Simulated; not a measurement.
# AsSiO4, r2SCAN: a self-consistent calculation at fixed positions

Program: an electronic-structure code (development build), plane waves with its own PAW datasets. The cell is a known structure type with other elements put in, at an estimated volume. It was generated, and needn't be a real material.

## Input

Lengths are in Å, energies in eV and positions fractional. Keys for the starting density, mixing and convergence are left out.

```yaml
crystal:
  lattice:
    - [0.0, 4.656991, 0.0]
    - [4.656991, 0.0, 0.0]
    - [2.328496, 2.328496, -3.549676]
  atoms:
    - { symbol: As, position: [0.0, 0.0, 0.0] }
    - { symbol: Si, position: [0.75, 0.25, 0.5] }
    - { symbol: O, position: [0.4, 0.3, 0.72] }
    - { symbol: O, position: [0.7, 0.12, 0.28] }
    - { symbol: O, position: [0.88, 0.98, 0.72] }
    - { symbol: O, position: [0.02, 0.6, 0.28] }
kpoints:
  mp_grid: { grid: [5, 5, 5], shift: [0.0, 0.0, 0.5] }
magnetization:
  spin_polarized: false
scf:
  occupations: { method: methfessel_paxton, width: 0.0173 }
  lower_state_search: "off"
hamiltonian:
  pseudopotentials: { kind: paw }
  xc: r2scan
basis:
  ecutwfc: 500
```

## Result

- Free energy: -7776.6064 eV per cell, -1296.1011 eV per atom (its zero depends on the PAW datasets)
- Energy extrapolated to zero smearing: -7776.6063 eV per cell
- Valence electrons: 43
- k-points at the start of the run: 21
- Spin: not polarised

Electrons near each atom are the smooth valence density's integral over a sphere (radii in Å: As 1.40, Si 1.40, O 0.95). The spheres may overlap, only waves up to 11 Å⁻¹ are summed, and the values aren't ionic charges.

| Atom | Electrons |
|---|---|
| As 1 | 16.26 |
| Si 2 | 8.68 |
| O 3 | 6.01 |
| O 4 | 6.01 |
| O 5 | 6.01 |
| O 6 | 6.01 |

Long-wave Fourier components of the smooth valence density, as its integral over the cell times exp(-iG·r), in electrons:

| h k l | d, Å | Re | Im |
|---|---|---|---|
| 0 1 1 | 3.894 | 14.3 | 6.31 |
| 1 0 1 | 3.894 | 14.3 | -6.31 |
| 0 1 0 | 3.894 | 14.3 | -6.31 |
| 1 0 0 | 3.894 | 14.3 | 6.31 |
| 0 0 1 | 3.550 | 5.65 | 0.00 |
| 1 1 1 | 3.293 | 8.56 | 0.00 |
| 1 -1 0 | 3.293 | 8.56 | 0.00 |
| 1 1 2 | 2.414 | 9.00 | -12.8 |
| 1 -1 1 | 2.414 | 9.00 | 12.8 |
| 1 -1 -1 | 2.414 | 9.00 | -12.8 |
| 1 1 0 | 2.414 | 9.00 | 12.8 |
| 0 2 1 | 2.329 | -1.80 | 0.00 |
| 2 0 1 | 2.329 | -1.80 | 0.00 |
| 0 1 2 | 2.110 | 4.78 | 1.77 |

This state isn't known to be the ground state.
